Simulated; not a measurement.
# YbBi2Mg2, PBEsol: a self-consistent calculation at fixed positions

Program: an electronic-structure code (development build), plane waves with its own PAW datasets. The cell is strained, with displaced atoms. It was generated, and needn't be a real material.

## Input

Lengths are in Å, energies in eV and positions fractional. Keys for the starting density, mixing and convergence are left out.

```yaml
crystal:
  lattice:
    - [2.358805, 4.160551, 0.031893]
    - [-2.348051, 4.154342, 0.023549]
    - [0.013499, 0.051784, 7.780498]
  atoms:
    - { symbol: Yb, position: [0.015843, 0.98149, 0.975895] }
    - { symbol: Bi, position: [0.6695, 0.6991, 0.24727] }
    - { symbol: Bi, position: [0.302467, 0.306734, 0.74962] }
    - { symbol: Mg, position: [0.631441, 0.655792, 0.63926] }
    - { symbol: Mg, position: [0.316933, 0.347098, 0.354148] }
kpoints:
  mp_grid: { grid: [5, 5, 3], shift: [0.0, 0.5, 0.5] }
magnetization:
  spin_polarized: false
scf:
  occupations: { method: fermi_dirac }
  lower_state_search: "off"
hamiltonian:
  pseudopotentials: { kind: paw }
  xc: pbesol
basis:
  ecutwfc: 420
```

## Result

- Free energy: -41986.9127 eV per cell, -8397.3825 eV per atom (its zero depends on the PAW datasets)
- Energy extrapolated to zero smearing: -41986.8856 eV per cell
- Valence electrons: 74
- k-points at the start of the run: 38
- Spin: not polarised

Electrons near each atom are the smooth valence density's integral over a sphere (radii in Å: Yb 1.40, Bi 1.40, Mg 1.40). The spheres may overlap, only waves up to 11 Å⁻¹ are summed, and the values aren't ionic charges.

| Atom | Electrons |
|---|---|
| Yb 1 | 21.98 |
| Bi 2 | 13.03 |
| Bi 3 | 13.07 |
| Mg 4 | 8.88 |
| Mg 5 | 8.88 |

Long-wave Fourier components of the smooth valence density, as its integral over the cell times exp(-iG·r), in electrons:

| h k l | d, Å | Re | Im |
|---|---|---|---|
| 0 0 1 | 7.780 | 10.7 | 3.10 |
| 1 1 0 | 4.157 | -2.15 | -1.68 |
| 1 0 0 | 4.101 | 1.89 | -4.06 |
| 0 1 0 | 4.091 | 3.01 | 2.42 |
| 0 0 2 | 3.890 | -5.74 | 5.07 |
| 1 1 1 | 3.687 | 19.2 | 4.54 |
| 1 1 -1 | 3.646 | 23.6 | -2.65 |
| 1 0 1 | 3.642 | 30.8 | 1.77 |
| 0 1 1 | 3.627 | 30.9 | 4.59 |
| 0 1 -1 | 3.616 | 15.3 | -0.58 |
| 1 0 -1 | 3.613 | 15.1 | -3.75 |
| 1 1 2 | 2.859 | 14.8 | 3.81 |
| 1 0 2 | 2.836 | 34.4 | 6.54 |
| 0 1 2 | 2.824 | 32.4 | 6.92 |

This state isn't known to be the ground state.
